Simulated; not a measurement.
# B2Tb, PBE +U: a self-consistent calculation at fixed positions

Program: an electronic-structure code (development build), plane waves with its own PAW datasets. The cell is strained, with displaced atoms. It was generated, and needn't be a real material.

## Input

Lengths are in Å, energies in eV and positions fractional. Keys for the starting density, mixing and convergence are left out.

```yaml
crystal:
  lattice:
    - [3.414448, -0.018018, -0.018519]
    - [-1.722828, 2.961289, 0.040329]
    - [-0.021848, 0.042325, 3.950462]
  atoms:
    - { symbol: B, position: [0.345723, 0.663168, 0.495735], spin: 0.0 }
    - { symbol: B, position: [0.68039, 0.340436, 0.502029], spin: 0.0 }
    - { symbol: Tb, position: [0.000633, 0.994129, 0.00568], spin: 6.0 }
kpoints:
  mp_grid: { grid: [6, 6, 5], shift: [0.5, 0.5, 0.5] }
magnetization:
  spin_polarized: true
scf:
  occupations: { method: fermi_dirac }
hamiltonian:
  pseudopotentials: { kind: paw }
  xc: pbe
  hubbard:
    projectors: all-electron-ortho-atomic
    sites: [{ species: Tb, l: f, u_eff: 6.74 }]
basis:
  ecutwfc: 420
```

## Result

- Free energy: -10256.5717 eV per cell, -3418.8572 eV per atom (its zero depends on the PAW datasets)
- Energy extrapolated to zero smearing: -10256.5518 eV per cell
- Valence electrons: 25
- k-points at the start of the run: 90
- Spin: collinear
- Total spin moment of the cell: about 6.2 μB

Electrons near each atom are the smooth valence density's integral over a sphere (radii in Å: B 1.15, Tb 1.40). The spheres may overlap, only waves up to 11 Å⁻¹ are summed, and the values aren't ionic charges. The spin moments are the program's own, from other spheres that don't overlap.

| Atom | Electrons | Spin moment, μB |
|---|---|---|
| B 1 | 2.79 | -0.02 |
| B 2 | 2.79 | -0.02 |
| Tb 3 | 16.83 | 6.06 |

Eigenvalues of the Hubbard occupation matrices (spin up; spin down):

- Tb 3 4f: 1.00 1.00 1.00 1.00 1.00 1.00 1.00; 0.00 0.00 0.00 0.00 0.01 0.01 0.99

Long-wave Fourier components of the smooth valence density, as the integral over the cell of the density times exp(-iG·r), in electrons:

| h k l | d, Å | Re | Im |
|---|---|---|---|
| 0 0 1 | 3.950 | 9.90 | -0.53 |
| 1 -1 0 | 2.969 | 10.1 | -0.37 |
| 0 1 0 | 2.952 | 9.87 | 0.44 |
| 1 0 0 | 2.942 | 9.96 | 0.07 |
| 1 -1 -1 | 2.396 | 10.2 | -0.12 |
| 0 1 1 | 2.389 | 10.3 | 0.01 |
| 1 0 1 | 2.361 | 10.0 | -0.43 |
| 1 0 -1 | 2.358 | 10.1 | 0.21 |
| 1 -1 1 | 2.351 | 9.96 | -0.75 |
| 0 1 -1 | 2.341 | 9.96 | 0.64 |
| 0 0 2 | 1.975 | 8.18 | -0.51 |
| 1 -2 0 | 1.713 | 6.24 | -0.48 |
| 2 -1 0 | 1.707 | 6.19 | -0.31 |
| 1 1 0 | 1.697 | 6.13 | 0.16 |

This state isn't known to be the ground state. An open f shell has many self-consistent states, and a run often ends in a higher one.
